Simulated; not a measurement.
# Pd2Si2Dy, a composed functional: a self-consistent calculation at fixed positions

Program: an electronic-structure code (development build), plane waves with its own PAW datasets. The cell is a crystal's, with a point defect. It was generated, and needn't be a real material.

## Input

Lengths are in Å, energies in eV and positions fractional. Keys for the starting density, mixing and convergence are left out.

```yaml
crystal:
  lattice:
    - [2.110644, 3.654517, -0.013734]
    - [-2.109804, 3.654033, 0.008]
    - [-0.038876, -0.005922, 7.530802]
  atoms:
    - { symbol: Pd, position: [0.309464, 0.331468, 0.286155] }
    - { symbol: Pd, position: [0.707698, 0.622525, 0.762864] }
    - { symbol: Si, position: [0.407954, 0.299305, 0.737495] }
    - { symbol: Si, position: [0.685938, 0.646708, 0.231768] }
    - { symbol: Dy, position: [0.975342, 0.020208, 0.958534] }
kpoints:
  mp_grid: { grid: [5, 5, 3], shift: [0.0, 0.0, 0.0] }
magnetization:
  spin_polarized: false
scf:
  occupations: { method: fermi_dirac, width: 0.0729 }
  lower_state_search: standard
hamiltonian:
  pseudopotentials: { kind: paw }
  xc: { exchange: r2scan, correlation: pbe }
basis:
  ecutwfc: 500
```

## Result

- Free energy: -25860.7145 eV per cell, -5172.1429 eV per atom (its zero depends on the PAW datasets)
- Energy extrapolated to zero smearing: -25860.6127 eV per cell
- Valence electrons: 64
- k-points at the start of the run: 38
- Spin: not polarised

Electrons near each atom are the smooth valence density's integral over a sphere (radii in Å: Pd 1.40, Si 1.40, Dy 1.40). The spheres may overlap, only waves up to 11 Å⁻¹ are summed, and the values aren't ionic charges.

| Atom | Electrons |
|---|---|
| Pd 1 | 17.25 |
| Pd 2 | 17.54 |
| Si 3 | 3.46 |
| Si 4 | 3.24 |
| Dy 5 | 17.89 |

Long-wave Fourier components of the smooth valence density, as its integral over the cell times exp(-iG·r), in electrons:

| h k l | d, Å | Re | Im |
|---|---|---|---|
| 0 0 1 | 7.530 | 15.3 | 5.12 |
| 0 0 2 | 3.765 | -16.4 | 14.7 |
| 1 0 0 | 3.655 | 3.78 | 3.29 |
| 0 1 0 | 3.654 | -3.40 | -4.44 |
| 1 1 0 | 3.654 | -1.78 | -0.80 |
| 1 0 -1 | 3.301 | 35.5 | 1.86 |
| 0 1 1 | 3.298 | -3.21 | 2.53 |
| 1 1 -1 | 3.290 | -3.76 | -8.38 |
| 1 1 1 | 3.286 | 31.8 | 2.60 |
| 0 1 -1 | 3.277 | 29.7 | 0.82 |
| 1 0 1 | 3.276 | -8.58 | 9.71 |
| 1 0 -2 | 2.635 | 14.9 | -3.46 |
| 0 1 2 | 2.633 | 25.8 | 2.32 |
| 1 1 -2 | 2.624 | 23.4 | -0.24 |

This state isn't known to be the ground state.
